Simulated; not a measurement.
# K2Cs2Te4, PBE: a self-consistent calculation at fixed positions

Program: an electronic-structure code (development build), plane waves with its own PAW datasets. The cell is a known structure type with other elements put in, at an estimated volume. It was generated, and needn't be a real material.

## Input

Lengths are in Å, energies in eV and positions fractional. Keys for the starting density, mixing and convergence are left out.

```yaml
crystal:
  lattice:
    - [-4.528386, 4.528386, 3.851076]
    - [4.528386, -4.528386, 3.851076]
    - [4.528386, 4.528386, -3.851076]
  atoms:
    - { symbol: K, position: [0.25, 0.25, 0.0] }
    - { symbol: K, position: [0.75, 0.75, 0.0] }
    - { symbol: Cs, position: [0.75, 0.25, 0.5] }
    - { symbol: Cs, position: [0.25, 0.75, 0.5] }
    - { symbol: Te, position: [0.17544, 0.32456, 0.5] }
    - { symbol: Te, position: [0.32456, 0.82456, 0.14912] }
    - { symbol: Te, position: [0.82456, 0.67544, 0.5] }
    - { symbol: Te, position: [0.67544, 0.17544, 0.85088] }
kpoints:
  mp_grid: { grid: [3, 3, 3], shift: [0.5, 0.5, 0.5] }
magnetization:
  spin_polarized: false
scf:
  occupations: { method: fermi_dirac }
  lower_state_search: "off"
hamiltonian:
  pseudopotentials: { kind: paw }
  xc: pbe
basis:
  ecutwfc: 420
```

## Result

- Free energy: -42335.6894 eV per cell, -5291.9612 eV per atom (its zero depends on the PAW datasets)
- Energy extrapolated to zero smearing: -42335.5552 eV per cell
- Valence electrons: 100
- k-points at the start of the run: 6
- Spin: not polarised

Electrons near each atom are the smooth valence density's integral over a sphere (radii in Å: K 1.40, Cs 1.40, Te 1.40). The spheres may overlap, only waves up to 11 Å⁻¹ are summed, and the values aren't ionic charges.

| Atom | Electrons |
|---|---|
| K 1 | 7.80 |
| K 2 | 7.80 |
| Cs 3 | 6.85 |
| Cs 4 | 6.85 |
| Te 5 | 14.12 |
| Te 6 | 14.12 |
| Te 7 | 14.12 |
| Te 8 | 14.12 |

Long-wave Fourier components of the smooth valence density, as its integral over the cell times exp(-iG·r), in electrons:

| h k l | d, Å | Re | Im |
|---|---|---|---|
| 0 0 1 | 6.404 | -10.0 | 0.00 |
| 1 -1 0 | 6.404 | -10.0 | 0.00 |
| 1 -1 1 | 4.528 | -5.61 | 0.00 |
| 1 -1 -1 | 4.528 | -5.61 | 0.00 |
| 1 1 -1 | 3.851 | 24.5 | 0.00 |
| 0 1 1 | 3.585 | 31.1 | 0.00 |
| 0 1 -2 | 3.585 | -31.1 | 0.00 |
| 1 0 1 | 3.585 | -31.1 | 0.00 |
| 1 0 -2 | 3.585 | 31.1 | 0.00 |
| 1 -2 0 | 3.585 | -31.1 | 0.00 |
| 1 -2 1 | 3.585 | 31.1 | 0.00 |
| 2 -1 0 | 3.585 | 31.1 | 0.00 |
| 2 -1 -1 | 3.585 | -31.1 | 0.00 |
| 0 2 -1 | 3.300 | -12.2 | 0.00 |

This state isn't known to be the ground state.
